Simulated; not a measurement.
# HIn3, r2SCAN: a self-consistent calculation at fixed positions

Program: an electronic-structure code (development build), plane waves with its own PAW datasets. The cell is a known structure type with other elements put in, at an estimated volume. It was generated, and needn't be a real material.

## Input

Lengths are in Å, energies in eV and positions fractional. Keys for the starting density, mixing and convergence are left out.

```yaml
crystal:
  lattice:
    - [4.317523, 0.0, 0.0]
    - [0.0, 4.317523, 0.0]
    - [0.0, 0.0, 4.317523]
  atoms:
    - { symbol: H, position: [0.0, 0.0, 0.0] }
    - { symbol: In, position: [0.0, 0.5, 0.5] }
    - { symbol: In, position: [0.5, 0.0, 0.5] }
    - { symbol: In, position: [0.5, 0.5, 0.0] }
kpoints:
  mp_grid: { grid: [4, 4, 4], shift: [0.0, 0.0, 0.0] }
magnetization:
  spin_polarized: false
scf:
  occupations: { method: fermi_dirac }
  lower_state_search: "off"
hamiltonian:
  pseudopotentials: { kind: paw }
  xc: r2scan
basis:
  ecutwfc: 500
```

## Result

- Free energy: -16849.4552 eV per cell, -4212.3638 eV per atom (its zero depends on the PAW datasets)
- Energy extrapolated to zero smearing: -16849.4130 eV per cell
- Valence electrons: 40
- k-points at the start of the run: 10
- Spin: not polarised

Electrons near each atom are the smooth valence density's integral over a sphere (radii in Å: H 0.66, In 1.40). The spheres may overlap, only waves up to 11 Å⁻¹ are summed, and the values aren't ionic charges.

| Atom | Electrons |
|---|---|
| H 1 | 0.53 |
| In 2 | 11.46 |
| In 3 | 11.46 |
| In 4 | 11.46 |

Long-wave Fourier components of the smooth valence density, as its integral over the cell times exp(-iG·r), in electrons:

| h k l | d, Å | Re | Im |
|---|---|---|---|
| 0 0 1 | 4.317 | -8.81 | 0.00 |
| 0 1 0 | 4.317 | -8.81 | 0.00 |
| 1 0 0 | 4.317 | -8.81 | 0.00 |
| 0 1 1 | 3.053 | -6.86 | 0.00 |
| 0 1 -1 | 3.053 | -6.86 | 0.00 |
| 1 0 1 | 3.053 | -6.86 | 0.00 |
| 1 0 -1 | 3.053 | -6.86 | 0.00 |
| 1 1 0 | 3.053 | -6.86 | 0.00 |
| 1 -1 0 | 3.053 | -6.86 | 0.00 |
| 1 1 1 | 2.493 | 19.4 | 0.00 |
| 1 1 -1 | 2.493 | 19.4 | 0.00 |
| 1 -1 1 | 2.493 | 19.4 | 0.00 |
| 1 -1 -1 | 2.493 | 19.4 | 0.00 |
| 0 0 2 | 2.159 | 16.2 | 0.00 |

This state isn't known to be the ground state.
